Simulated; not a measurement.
# Se2Ir2, PBE +U: a self-consistent calculation at fixed positions

Program: an electronic-structure code (development build), plane waves with its own PAW datasets. The cell is a known structure type with other elements put in, at an estimated volume. It was generated, and needn't be a real material.

## Input

Lengths are in Å, energies in eV and positions fractional. Keys for the starting density, mixing and convergence are left out.

```yaml
crystal:
  lattice:
    - [0.0, 5.44558407, 5.44558407]
    - [2.72279203, 0.0, 2.72279203]
    - [2.72279203, 2.72279203, 0.0]
  atoms:
    - { symbol: Se, position: [0.25, 0.5, 0.5] }
    - { symbol: Se, position: [0.75, 0.5, 0.5] }
    - { symbol: Ir, position: [0.0, 0.0, 0.0], spin: 1, spin_axis: [-0.70643, 0.06527, 0.70477] }
    - { symbol: Ir, position: [0.5, 0.0, 0.0], spin: 1, spin_axis: [0.53295, 0.11637, 0.83811] }
kpoints:
  mp_grid: { grid: [3, 6, 6], shift: [0.0, 0.0, 0.0] }
magnetization:
  noncollinear: true
  spin_orbit: false
scf:
  occupations: { method: fermi_dirac }
hamiltonian:
  pseudopotentials: { kind: paw }
  xc: pbe
  hubbard:
    projectors: all-electron-ortho-atomic
    sites: [{ species: Ir, l: d, u_eff: 1.76 }]
basis:
  ecutwfc: 420
```

## Result

- Free energy: -34804.0786 eV per cell, -8701.0196 eV per atom (its zero depends on the PAW datasets)
- Energy extrapolated to zero smearing: -34804.0447 eV per cell
- Valence electrons: 66
- k-points at the start of the run: 56
- Spin: spinor wavefunctions, with every site's spin moment under 0.01 μB

Electrons near each atom are the smooth valence density's integral over a sphere (radii in Å: Se 1.40, Ir 1.40). The spheres may overlap, only waves up to 11 Å⁻¹ are summed, and the values aren't ionic charges.

| Atom | Electrons |
|---|---|
| Se 1 | 14.93 |
| Se 2 | 14.93 |
| Ir 3 | 15.76 |
| Ir 4 | 15.76 |

Eigenvalues of the Hubbard occupation matrices (spin and orbital together):

- Ir 3 5d: 0.58 0.58 0.58 0.58 0.96 0.96 0.96 0.96 0.96 0.96
- Ir 4 5d: 0.58 0.58 0.58 0.58 0.96 0.96 0.96 0.96 0.96 0.96

Long-wave Fourier components of the smooth valence density, as its integral over the cell times exp(-iG·r), in electrons:

| h k l | d, Å | Re | Im |
|---|---|---|---|
| 2 0 0 | 3.144 | -1.38 | 0.00 |
| 2 1 1 | 3.144 | -1.38 | 0.00 |
| 0 0 1 | 3.144 | -1.38 | 0.00 |
| 0 1 0 | 3.144 | -1.38 | 0.00 |
| 2 0 1 | 2.723 | 38.1 | 0.00 |
| 2 1 0 | 2.723 | 38.1 | 0.00 |
| 0 1 1 | 2.723 | 38.1 | 0.00 |
| 4 1 1 | 1.925 | 25.7 | 0.00 |
| 2 0 -1 | 1.925 | 25.7 | 0.00 |
| 2 -1 0 | 1.925 | 25.7 | 0.00 |
| 0 1 -1 | 1.925 | 25.7 | 0.00 |
| 2 1 2 | 1.925 | 25.7 | 0.00 |
| 2 2 1 | 1.925 | 25.7 | 0.00 |
| 4 1 0 | 1.642 | -5.13 | 0.00 |

This state isn't known to be the ground state.
